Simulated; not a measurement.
# Ag4S5Te2, r2SCAN: a self-consistent calculation at fixed positions

Program: an electronic-structure code (development build), plane waves with its own PAW datasets. The cell is a crystal's, with a point defect. It was generated, and needn't be a real material.

## Input

Lengths are in Å, energies in eV and positions fractional. Keys for the starting density, mixing and convergence are left out.

```yaml
crystal:
  lattice:
    - [3.285321, 5.7459, 0.054499]
    - [3.610629, -5.936663, 0.016617]
    - [3.162472, -0.112452, -6.816858]
  atoms:
    - { symbol: Ag, position: [0.491103, 0.928326, 0.878503] }
    - { symbol: Ag, position: [0.944859, 0.507427, 0.373643] }
    - { symbol: S, position: [0.803491, 0.054474, 0.554069] }
    - { symbol: S, position: [0.027688, 0.800765, 0.083999] }
    - { symbol: Ag, position: [0.144964, 0.27424, 0.892745] }
    - { symbol: Ag, position: [0.287421, 0.153883, 0.424058] }
    - { symbol: Te, position: [0.587291, 0.776378, 0.403723] }
    - { symbol: Te, position: [0.792528, 0.582625, 0.926276] }
    - { symbol: S, position: [0.234458, 0.742198, 0.538389] }
    - { symbol: S, position: [0.520253, 0.402346, 0.596759] }
    - { symbol: S, position: [0.419956, 0.518974, 0.079282] }
kpoints:
  mp_grid: { grid: [4, 3, 3], shift: [0.5, 0.0, 0.5] }
magnetization:
  spin_polarized: false
scf:
  occupations: { method: cold, width: 0.0156 }
  lower_state_search: "off"
hamiltonian:
  pseudopotentials: { kind: paw }
  xc: r2scan
basis:
  ecutwfc: 500
```

## Result

- Free energy: -48933.5096 eV per cell, -4448.5009 eV per atom (its zero depends on the PAW datasets)
- Energy extrapolated to zero smearing: -48933.5096 eV per cell
- Valence electrons: 138
- k-points at the start of the run: 18
- Spin: not polarised

Electrons near each atom are the smooth valence density's integral over a sphere (radii in Å: Ag 1.40, S 1.32, Te 1.40). The spheres may overlap, only waves up to 11 Å⁻¹ are summed, and the values aren't ionic charges.

| Atom | Electrons |
|---|---|
| Ag 1 | 17.91 |
| Ag 2 | 18.07 |
| S 3 | 5.29 |
| S 4 | 5.44 |
| Ag 5 | 17.85 |
| Ag 6 | 17.94 |
| Te 7 | 14.14 |
| Te 8 | 14.20 |
| S 9 | 5.45 |
| S 10 | 5.35 |
| S 11 | 5.40 |

Long-wave Fourier components of the smooth valence density, as its integral over the cell times exp(-iG·r), in electrons:

| h k l | d, Å | Re | Im |
|---|---|---|---|
| 0 0 1 | 6.849 | -5.52 | 1.66 |
| 1 -1 0 | 5.834 | 3.46 | -1.58 |
| 0 1 0 | 5.643 | -6.99 | 2.99 |
| 0 1 1 | 5.469 | 3.71 | 13.4 |
| 1 0 0 | 5.424 | -4.46 | -7.66 |
| 1 0 1 | 5.242 | 4.39 | -6.44 |
| 1 -1 -1 | 4.458 | 12.7 | 5.20 |
| 1 -1 1 | 4.425 | -6.97 | 5.05 |
| 0 1 -1 | 3.727 | -8.00 | -7.26 |
| 1 0 -1 | 3.670 | 0.26 | 9.93 |
| 0 1 2 | 3.578 | 4.59 | 0.15 |
| 1 0 2 | 3.504 | 1.41 | -3.34 |
| 1 1 1 | 3.439 | 0.89 | -2.74 |
| 0 0 2 | 3.425 | 30.9 | 58.2 |

This state isn't known to be the ground state.
